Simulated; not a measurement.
# Sr4Cu2O4Cl4, PBE +U: a self-consistent calculation at fixed positions

Program: an electronic-structure code (development build), plane waves with its own PAW datasets. The cell matches entry 2002194 of the Crystallography Open Database, at 1.030 times its volume per atom.

## Input

Lengths are in Å, energies in eV and positions fractional. Keys for the starting density, mixing and convergence are left out.

```yaml
crystal:
  lattice:
    - [0.0, 4.01429966, 0.0]
    - [2.00714983, -2.00714983, 7.8862053]
    - [-4.01429966, 0.0, 15.77241061]
  atoms:
    - { symbol: Sr, position: [0.1961, 0.3922, 0.1961] }
    - { symbol: Sr, position: [0.6961, 0.3922, 0.6961] }
    - { symbol: Sr, position: [0.3039, 0.6078, 0.3039] }
    - { symbol: Sr, position: [0.8039, 0.6078, 0.8039] }
    - { symbol: Cu, position: [0.0, 0.0, 0.0] }
    - { symbol: Cu, position: [0.5, 0.0, 0.5] }
    - { symbol: O, position: [0.0, 0.0, 0.5] }
    - { symbol: O, position: [0.5, 0.0, 0.0] }
    - { symbol: O, position: [0.25, 0.5, 0.75] }
    - { symbol: O, position: [0.75, 0.5, 0.25] }
    - { symbol: Cl, position: [0.0916, 0.1832, 0.0916] }
    - { symbol: Cl, position: [0.5916, 0.1832, 0.5916] }
    - { symbol: Cl, position: [0.4084, 0.8168, 0.4084] }
    - { symbol: Cl, position: [0.9084, 0.8168, 0.9084] }
kpoints:
  mp_grid: { grid: [5, 5, 3], shift: [0.0, 0.5, 0.0] }
magnetization:
  spin_polarized: true
scf:
  occupations: { method: fermi_dirac }
hamiltonian:
  pseudopotentials: { kind: paw }
  xc: pbe
  hubbard: { projectors: atomic, sites: [{ species: Cu, l: d, u_eff: 6.35 }] }
basis:
  ecutwfc: 420
```

## Result

- Free energy: -34032.1490 eV per cell, -2430.8678 eV per atom (its zero depends on the PAW datasets)
- Energy extrapolated to zero smearing: -34032.1259 eV per cell
- Valence electrons: 130
- k-points at the start of the run: 24
- Spin: collinear, with every site's spin moment under 0.01 μB

Electrons near each atom are the smooth valence density's integral over a sphere (radii in Å: Sr 1.40, Cu 1.40, O 0.95, Cl 1.28). The spheres may overlap, only waves up to 11 Å⁻¹ are summed, and the values aren't ionic charges.

| Atom | Electrons |
|---|---|
| Sr 1 | 8.03 |
| Sr 2 | 8.03 |
| Sr 3 | 8.03 |
| Sr 4 | 8.03 |
| Cu 5 | 18.88 |
| Cu 6 | 18.88 |
| O 7 | 5.63 |
| O 8 | 5.63 |
| O 9 | 5.62 |
| O 10 | 5.62 |
| Cl 11 | 6.25 |
| Cl 12 | 6.25 |
| Cl 13 | 6.25 |
| Cl 14 | 6.25 |

Long-wave Fourier components of the smooth valence density, as its integral over the cell times exp(-iG·r), in electrons:

| h k l | d, Å | Re | Im |
|---|---|---|---|
| 0 1 2 | 7.886 | 50.0 | 0.00 |
| 0 2 4 | 3.943 | 28.8 | 0.00 |
| 0 0 2 | 3.890 | 20.9 | 0.00 |
| 1 0 1 | 3.890 | 20.9 | 0.00 |
| 1 -1 -1 | 3.890 | 20.9 | 0.00 |
| 0 1 0 | 3.890 | 20.9 | 0.00 |
| 0 1 4 | 3.191 | 23.8 | 0.00 |
| 1 1 3 | 3.191 | 23.8 | 0.00 |
| 1 -2 -3 | 3.191 | 23.8 | 0.00 |
| 0 2 2 | 3.191 | 23.8 | 0.00 |
| 1 0 -1 | 2.838 | 41.3 | 0.00 |
| 1 -1 1 | 2.838 | 41.3 | 0.00 |
| 1 0 3 | 2.671 | 6.52 | 0.00 |
| 1 -1 -3 | 2.671 | 6.52 | 0.00 |

This state isn't known to be the ground state.
